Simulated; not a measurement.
# Li3Zn2Sn2Se8, r2SCAN: a self-consistent calculation at fixed positions

Program: an electronic-structure code (development build), plane waves with its own PAW datasets. The cell is a crystal's, with a point defect. It was generated, and needn't be a real material.

## Input

Lengths are in Å, energies in eV and positions fractional. Keys for the starting density, mixing and convergence are left out.

```yaml
crystal:
  lattice:
    - [7.117328, -0.136697, 0.05165]
    - [-0.143763, 6.73779, 0.073705]
    - [0.05658, 0.08741, 8.66468]
  atoms:
    - { symbol: Li, position: [0.873275, 0.843688, 0.857678] }
    - { symbol: Li, position: [0.357552, 0.649249, 0.094883] }
    - { symbol: Li, position: [0.867639, 0.322517, 0.592654] }
    - { symbol: Zn, position: [0.36998, 0.669412, 0.620014] }
    - { symbol: Zn, position: [0.867621, 0.335604, 0.124678] }
    - { symbol: Sn, position: [0.851054, 0.811833, 0.340432] }
    - { symbol: Sn, position: [0.376086, 0.164223, 0.867645] }
    - { symbol: Se, position: [0.488254, 0.80573, 0.362547] }
    - { symbol: Se, position: [0.984392, 0.185856, 0.84854] }
    - { symbol: Se, position: [0.484825, 0.344878, 0.613765] }
    - { symbol: Se, position: [0.984693, 0.648642, 0.096958] }
    - { symbol: Se, position: [0.502772, 0.846436, 0.887037] }
    - { symbol: Se, position: [0.98463, 0.16637, 0.355266] }
    - { symbol: Se, position: [0.997331, 0.655079, 0.606931] }
    - { symbol: Se, position: [0.489073, 0.336294, 0.113411] }
kpoints:
  mp_grid: { grid: [3, 3, 2], shift: [0.5, 0.5, 0.5] }
magnetization:
  spin_polarized: false
scf:
  occupations: { method: cold, width: 0.0972 }
  lower_state_search: "off"
hamiltonian:
  pseudopotentials: { kind: paw }
  xc: r2scan
total_charge: -1
basis:
  ecutwfc: 500
```

## Result

- Free energy: -63174.9841 eV per cell, -4211.6656 eV per atom (its zero depends on the PAW datasets)
- Energy extrapolated to zero smearing: -63174.9841 eV per cell
- Valence electrons: 190
- k-points at the start of the run: 9
- Spin: not polarised

Electrons near each atom are the smooth valence density's integral over a sphere (radii in Å: Li 1.40, Zn 1.40, Sn 1.40, Se 1.40). The spheres may overlap, only waves up to 11 Å⁻¹ are summed, and the values aren't ionic charges.

| Atom | Electrons |
|---|---|
| Li 1 | 2.76 |
| Li 2 | 2.88 |
| Li 3 | 2.84 |
| Zn 4 | 11.13 |
| Zn 5 | 11.29 |
| Sn 6 | 12.19 |
| Sn 7 | 12.28 |
| Se 8 | 15.03 |
| Se 9 | 15.02 |
| Se 10 | 15.08 |
| Se 11 | 15.20 |
| Se 12 | 15.19 |
| Se 13 | 15.09 |
| Se 14 | 15.02 |
| Se 15 | 15.06 |

Long-wave Fourier components of the smooth valence density, as its integral over the cell times exp(-iG·r), in electrons:

| h k l | d, Å | Re | Im |
|---|---|---|---|
| 0 0 1 | 8.662 | 4.86 | 0.02 |
| 1 0 0 | 7.112 | 0.19 | 4.37 |
| 0 1 0 | 6.733 | -7.57 | 1.54 |
| 1 0 1 | 5.536 | 18.8 | -15.0 |
| 1 0 -1 | 5.458 | -22.8 | 16.6 |
| 0 1 1 | 5.372 | 10.1 | -18.5 |
| 0 1 -1 | 5.261 | -2.82 | -22.5 |
| 1 -1 0 | 4.992 | -1.71 | 5.35 |
| 1 1 0 | 4.793 | -2.04 | -2.09 |
| 1 -1 -1 | 4.336 | -11.9 | -7.75 |
| 0 0 2 | 4.331 | 0.28 | -2.03 |
| 1 -1 1 | 4.314 | -6.63 | -13.3 |
| 1 1 1 | 4.239 | -16.4 | -7.24 |
| 1 1 -1 | 4.150 | -10.8 | -3.21 |

This state isn't known to be the ground state.
